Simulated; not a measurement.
# ScO, PBE: a self-consistent calculation at fixed positions

Program: an electronic-structure code (development build), plane waves with its own PAW datasets. The cell is a known structure type with other elements put in, at an estimated volume. It was generated, and needn't be a real material.

## Input

Lengths are in Å, energies in eV and positions fractional. Keys for the starting density, mixing and convergence are left out.

```yaml
crystal:
  lattice:
    - [0.0, 2.303158, 2.303158]
    - [2.303158, 0.0, 2.303158]
    - [2.303158, 2.303158, 0.0]
  atoms:
    - { symbol: Sc, position: [0.0, 0.0, 0.0] }
    - { symbol: O, position: [0.5, 0.5, 0.5] }
kpoints:
  mp_grid: { grid: [7, 7, 7], shift: [0.0, 0.0, 0.0] }
magnetization:
  spin_polarized: false
scf:
  occupations: { method: fermi_dirac }
  lower_state_search: "off"
hamiltonian:
  pseudopotentials: { kind: paw }
  xc: pbe
basis:
  ecutwfc: 420
```

## Result

- Free energy: -2706.4587 eV per cell, -1353.2294 eV per atom (its zero depends on the PAW datasets)
- Energy extrapolated to zero smearing: -2706.4405 eV per cell
- Valence electrons: 17
- k-points at the start of the run: 20
- Spin: not polarised

Electrons near each atom are the smooth valence density's integral over a sphere (radii in Å: Sc 1.40, O 0.95). The spheres may overlap, only waves up to 11 Å⁻¹ are summed, and the values aren't ionic charges.

| Atom | Electrons |
|---|---|
| Sc 1 | 9.78 |
| O 2 | 5.67 |

Long-wave Fourier components of the smooth valence density, as its integral over the cell times exp(-iG·r), in electrons:

| h k l | d, Å | Re | Im |
|---|---|---|---|
| 0 0 1 | 2.659 | 1.62 | 0.00 |
| 0 1 0 | 2.659 | 1.62 | 0.00 |
| 1 0 0 | 2.659 | 1.62 | 0.00 |
| 1 1 1 | 2.659 | 1.62 | 0.00 |
| 0 1 1 | 2.303 | 8.51 | 0.00 |
| 1 0 1 | 2.303 | 8.51 | 0.00 |
| 1 1 0 | 2.303 | 8.51 | 0.00 |
| 0 1 -1 | 1.629 | 4.99 | 0.00 |
| 1 0 -1 | 1.629 | 4.99 | 0.00 |
| 1 1 2 | 1.629 | 4.99 | 0.00 |
| 1 -1 0 | 1.629 | 4.99 | 0.00 |
| 1 2 1 | 1.629 | 4.99 | 0.00 |
| 2 1 1 | 1.629 | 4.99 | 0.00 |
| 0 1 2 | 1.389 | 0.48 | 0.00 |

This state isn't known to be the ground state.
